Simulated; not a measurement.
# Au6Rh6Nd3, PBE: a self-consistent calculation at fixed positions

Program: an electronic-structure code (development build), plane waves with its own PAW datasets. The cell is a slab in vacuum. It was generated, and needn't be a real material.

## Input

Lengths are in Å, energies in eV and positions fractional. Keys for the starting density, mixing and convergence are left out.

```yaml
crystal:
  lattice:
    - [4.191634, 0.0, 0.0]
    - [0.008465, -4.333363, 0.0]
    - [0.0, 0.0, 26.013712]
  atoms:
    - { symbol: Au, position: [0.660284, 0.198134, 0.170416] }
    - { symbol: Au, position: [0.160621, 0.697368, 0.371823] }
    - { symbol: Au, position: [0.637172, 0.178846, 0.56941] }
    - { symbol: Au, position: [0.175634, 0.683789, 0.174284] }
    - { symbol: Au, position: [0.656791, 0.161099, 0.372553] }
    - { symbol: Au, position: [0.137512, 0.675981, 0.570534] }
    - { symbol: Rh, position: [0.671737, 0.663059, 0.115221] }
    - { symbol: Rh, position: [0.169085, 0.194493, 0.316836] }
    - { symbol: Rh, position: [0.649199, 0.651891, 0.517124] }
    - { symbol: Rh, position: [0.671309, 0.671033, 0.027191] }
    - { symbol: Rh, position: [0.166186, 0.179607, 0.227711] }
    - { symbol: Rh, position: [0.645446, 0.669636, 0.42419] }
    - { symbol: Nd, position: [0.162555, 0.176969, 0.071309] }
    - { symbol: Nd, position: [0.678352, 0.671792, 0.270089] }
    - { symbol: Nd, position: [0.153467, 0.17987, 0.471537] }
kpoints:
  mp_grid: { grid: [4, 4, 1], shift: [0.5, 0.0, 0.0] }
magnetization:
  spin_polarized: false
scf:
  occupations: { method: fermi_dirac }
  lower_state_search: "off"
hamiltonian:
  pseudopotentials: { kind: paw }
  xc: pbe
basis:
  ecutwfc: 420
```

## Result

- Free energy: -139300.5866 eV per cell, -9286.7058 eV per atom (its zero depends on the PAW datasets)
- Energy extrapolated to zero smearing: -139299.5115 eV per cell
- Valence electrons: 258
- k-points at the start of the run: 8
- Spin: not polarised

Electrons near each atom are the smooth valence density's integral over a sphere (radii in Å: Au 1.40, Rh 1.40, Nd 1.40). The spheres may overlap, only waves up to 11 Å⁻¹ are summed, and the values aren't ionic charges.

| Atom | Electrons |
|---|---|
| Au 1 | 18.08 |
| Au 2 | 18.12 |
| Au 3 | 17.86 |
| Au 4 | 18.06 |
| Au 5 | 18.12 |
| Au 6 | 17.87 |
| Rh 7 | 16.54 |
| Rh 8 | 16.54 |
| Rh 9 | 16.52 |
| Rh 10 | 16.15 |
| Rh 11 | 16.55 |
| Rh 12 | 16.56 |
| Nd 13 | 11.42 |
| Nd 14 | 11.45 |
| Nd 15 | 11.44 |

Long-wave Fourier components of the smooth valence density, as its integral over the cell times exp(-iG·r), in electrons:

| h k l | d, Å | Re | Im |
|---|---|---|---|
| 0 0 1 | 26.014 | -52.6 | -119 |
| 0 0 2 | 13.007 | 25.8 | -28.8 |
| 0 0 3 | 8.671 | -25.0 | -4.82 |
| 0 0 4 | 6.503 | -19.4 | -26.0 |
| 0 0 5 | 5.203 | 32.2 | 39.3 |
| 0 0 6 | 4.336 | -2.84 | -45.3 |
| 0 1 0 | 4.333 | -12.1 | 13.6 |
| 0 1 1 | 4.274 | -7.04 | -0.52 |
| 0 1 -1 | 4.274 | 4.73 | 2.08 |
| 1 0 0 | 4.192 | -11.0 | 13.6 |
| 1 0 1 | 4.138 | -4.28 | 0.59 |
| 1 0 -1 | 4.138 | 7.52 | 5.00 |
| 0 1 2 | 4.111 | -9.02 | 36.6 |
| 0 1 -2 | 4.111 | -21.7 | 19.8 |

This state isn't known to be the ground state.
